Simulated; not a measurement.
# V2N4, r2SCAN: a self-consistent calculation at fixed positions

Program: an electronic-structure code (development build), plane waves with its own PAW datasets. The cell is disordered. It was generated, and needn't be a real material.

## Input

Lengths are in Å, energies in eV and positions fractional. Keys for the starting density, mixing and convergence are left out.

```yaml
crystal:
  lattice:
    - [3.243621, 0.183538, -0.233562]
    - [-0.398977, 3.973739, -0.225565]
    - [0.692487, -0.158305, 3.808191]
  atoms:
    - { symbol: V, position: [0.485206, 0.752219, 0.624737] }
    - { symbol: V, position: [0.023883, 0.355575, 0.255015] }
    - { symbol: "N", position: [0.090432, 0.842517, 0.094419] }
    - { symbol: "N", position: [0.990556, 0.078111, 0.716169] }
    - { symbol: "N", position: [0.53177, 0.060964, 0.087429] }
    - { symbol: "N", position: [0.945352, 0.47775, 0.778211] }
kpoints:
  mp_grid: { grid: [6, 5, 5], shift: [0.5, 0.5, 0.5] }
magnetization:
  spin_polarized: false
scf:
  occupations: { method: gaussian, width: 0.0164 }
  lower_state_search: "off"
hamiltonian:
  pseudopotentials: { kind: paw }
  xc: r2scan
basis:
  ecutwfc: 500
```

## Result

- Free energy: -7366.8043 eV per cell, -1227.8007 eV per atom (its zero depends on the PAW datasets)
- Energy extrapolated to zero smearing: -7366.8040 eV per cell
- Valence electrons: 46
- k-points at the start of the run: 75
- Spin: not polarised

Electrons near each atom are the smooth valence density's integral over a sphere (radii in Å: V 1.40, N 1.02). The spheres may overlap, only waves up to 11 Å⁻¹ are summed, and the values aren't ionic charges.

| Atom | Electrons |
|---|---|
| V 1 | 12.82 |
| V 2 | 13.12 |
| N 3 | 4.91 |
| N 4 | 4.99 |
| N 5 | 4.92 |
| N 6 | 5.10 |

Long-wave Fourier components of the smooth valence density, as its integral over the cell times exp(-iG·r), in electrons:

| h k l | d, Å | Re | Im |
|---|---|---|---|
| 0 1 0 | 3.973 | -0.55 | 1.47 |
| 0 0 1 | 3.829 | -0.81 | 0.58 |
| 1 0 0 | 3.238 | 6.20 | -1.91 |
| 0 1 -1 | 2.923 | 12.4 | -6.36 |
| 0 1 1 | 2.616 | -6.02 | -1.74 |
| 1 0 1 | 2.606 | 2.10 | -7.05 |
| 1 -1 0 | 2.545 | -7.45 | 11.0 |
| 1 1 0 | 2.477 | -4.37 | -11.6 |
| 1 0 -1 | 2.357 | 6.07 | 6.44 |
| 1 -1 1 | 2.284 | -3.57 | -3.96 |
| 1 1 1 | 2.088 | 2.27 | 10.6 |
| 1 1 -1 | 2.071 | -4.12 | 1.63 |
| 0 2 0 | 1.986 | -3.04 | 4.85 |
| 1 -1 -1 | 1.986 | -1.00 | -9.44 |

This state isn't known to be the ground state.
